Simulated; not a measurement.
# PbK2Cl6, a composed functional: a self-consistent calculation at fixed positions

Program: an electronic-structure code (development build), plane waves with its own PAW datasets. The cell is a known structure type with other elements put in, then strained and with its atoms displaced. It was generated, and needn't be a real material.

## Input

Lengths are in Å, energies in eV and positions fractional. Keys for the starting density, mixing and convergence are left out.

```yaml
crystal:
  lattice:
    - [-0.079393, 4.896894, 4.96679]
    - [5.036176, -0.313928, 5.201326]
    - [4.809838, 4.905092, -0.087591]
  atoms:
    - { symbol: Pb, position: [0.976606, 0.987948, 0.047126] }
    - { symbol: K, position: [0.229466, 0.237035, 0.271202] }
    - { symbol: K, position: [0.776489, 0.744721, 0.740277] }
    - { symbol: Cl, position: [0.804798, 0.207697, 0.237247] }
    - { symbol: Cl, position: [0.255833, 0.780164, 0.198887] }
    - { symbol: Cl, position: [0.236398, 0.748234, 0.781583] }
    - { symbol: Cl, position: [0.784029, 0.216433, 0.740705] }
    - { symbol: Cl, position: [0.232948, 0.223812, 0.750903] }
    - { symbol: Cl, position: [0.704355, 0.757178, 0.274576] }
kpoints:
  mp_grid: { grid: [3, 3, 3], shift: [0.0, 0.0, 0.0] }
magnetization:
  spin_polarized: false
scf:
  occupations: { method: tetrahedron }
  lower_state_search: "off"
hamiltonian:
  pseudopotentials: { kind: paw }
  xc: { exchange: r2scan, correlation: pbesol }
basis:
  ecutwfc: 500
```

## Result

- Free energy: -21557.5579 eV per cell, -2395.2842 eV per atom (its zero depends on the PAW datasets)
- Valence electrons: 74
- k-points at the start of the run: 14
- Spin: not polarised

Electrons near each atom are the smooth valence density's integral over a sphere (radii in Å: Pb 1.40, K 1.40, Cl 1.28). The spheres may overlap, only waves up to 11 Å⁻¹ are summed, and the values aren't ionic charges.

| Atom | Electrons |
|---|---|
| Pb 1 | 12.49 |
| K 2 | 7.79 |
| K 3 | 7.78 |
| Cl 4 | 6.56 |
| Cl 5 | 6.41 |
| Cl 6 | 6.26 |
| Cl 7 | 6.26 |
| Cl 8 | 6.29 |
| Cl 9 | 6.23 |

Long-wave Fourier components of the smooth valence density, as the integral over the cell of the density times exp(-iG·r), in electrons:

| h k l | d, Å | Re | Im |
|---|---|---|---|
| 0 1 0 | 6.126 | 17.0 | 1.19 |
| 0 0 1 | 5.767 | 11.6 | -2.66 |
| 1 0 0 | 5.766 | 15.8 | 0.78 |
| 1 1 1 | 5.641 | 11.9 | -0.50 |
| 1 1 0 | 5.119 | 7.96 | -2.16 |
| 1 0 1 | 5.044 | 7.82 | -2.29 |
| 0 1 1 | 4.955 | 7.73 | -1.46 |
| 0 1 -1 | 3.709 | 11.3 | 6.38 |
| 1 -1 0 | 3.645 | 12.4 | 4.28 |
| 1 2 1 | 3.608 | 11.7 | -1.35 |
| 1 0 -1 | 3.514 | 10.7 | -0.51 |
| 2 1 1 | 3.486 | 11.2 | -3.70 |
| 1 1 2 | 3.434 | 11.0 | -3.90 |
| 1 2 0 | 3.170 | 7.13 | 1.60 |

This state isn't known to be the ground state.
